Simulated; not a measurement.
# KFeCl3, LDA with spin-orbit coupling: a self-consistent calculation at fixed positions

Program: an electronic-structure code (development build), plane waves with its own PAW datasets. The cell is a known structure type with other elements put in, at an estimated volume. It was generated, and needn't be a real material.

## Input

Lengths are in Å, energies in eV and positions fractional. Keys for the starting density, mixing and convergence are left out.

```yaml
crystal:
  lattice:
    - [4.662385, 0.0, 0.0]
    - [0.0, 4.662385, 0.0]
    - [0.0, 0.0, 4.662385]
  atoms:
    - { symbol: K, position: [0.0, 0.0, 0.0] }
    - { symbol: Fe, position: [0.5, 0.5, 0.5], spin: 4, spin_axis: [1.0, 0.0, 0.0] }
    - { symbol: Cl, position: [0.5, 0.5, 0.0] }
    - { symbol: Cl, position: [0.0, 0.5, 0.5] }
    - { symbol: Cl, position: [0.5, 0.0, 0.5] }
kpoints:
  mp_grid: { grid: [4, 4, 4], shift: [0.5, 0.5, 0.5] }
magnetization:
  noncollinear: true
  spin_orbit: true
scf:
  occupations: { method: fermi_dirac, width: 0.0294 }
hamiltonian:
  pseudopotentials: { kind: paw_fr }
  xc: lda
basis:
  ecutwfc: 420
```

## Result

- Free energy: -9054.2571 eV per cell, -1810.8514 eV per atom (its zero depends on the PAW datasets)
- Energy extrapolated to zero smearing: -9054.2477 eV per cell
- Valence electrons: 46
- k-points at the start of the run: 6
- Spin: spinor wavefunctions
- Total spin moment of the cell: about (4.0, 0.0, 0.0) μB

Electrons near each atom are the smooth valence density's integral over a sphere (radii in Å: K 1.40, Fe 1.40, Cl 1.28). The spheres may overlap, only waves up to 11 Å⁻¹ are summed, and the values aren't ionic charges. The spin moments are the program's own, under a smooth weight round each atom that overlaps its neighbours', so an atom can show some of a neighbour's spin and they needn't add up to the total.

| Atom | Electrons | Spin moment (x, y, z), μB |
|---|---|---|
| K 1 | 7.82 | 0.00, 0.00, 0.00 |
| Fe 2 | 15.64 | 3.26, 0.00, 0.00 |
| Cl 3 | 6.30 | 0.18, 0.00, 0.00 |
| Cl 4 | 6.30 | 0.18, 0.00, 0.00 |
| Cl 5 | 6.30 | 0.18, 0.00, 0.00 |

Long-wave Fourier components of the smooth valence density, as the integral over the cell of the density times exp(-iG·r), in electrons:

| h k l | d, Å | Re | Im |
|---|---|---|---|
| 0 0 1 | 4.662 | -12.1 | 0.00 |
| 0 1 0 | 4.662 | -12.1 | 0.00 |
| 1 0 0 | 4.662 | -12.1 | 0.00 |
| 0 1 1 | 3.297 | 13.3 | 0.00 |
| 0 1 -1 | 3.297 | 13.3 | 0.00 |
| 1 0 1 | 3.297 | 13.3 | 0.00 |
| 1 0 -1 | 3.297 | 13.3 | 0.00 |
| 1 1 0 | 3.297 | 13.3 | 0.00 |
| 1 -1 0 | 3.297 | 13.3 | 0.00 |
| 1 1 1 | 2.692 | 2.74 | 0.00 |
| 1 1 -1 | 2.692 | 2.74 | 0.00 |
| 1 -1 1 | 2.692 | 2.74 | 0.00 |
| 1 -1 -1 | 2.692 | 2.74 | 0.00 |
| 0 0 2 | 2.331 | 19.9 | 0.00 |

This state isn't known to be the ground state.
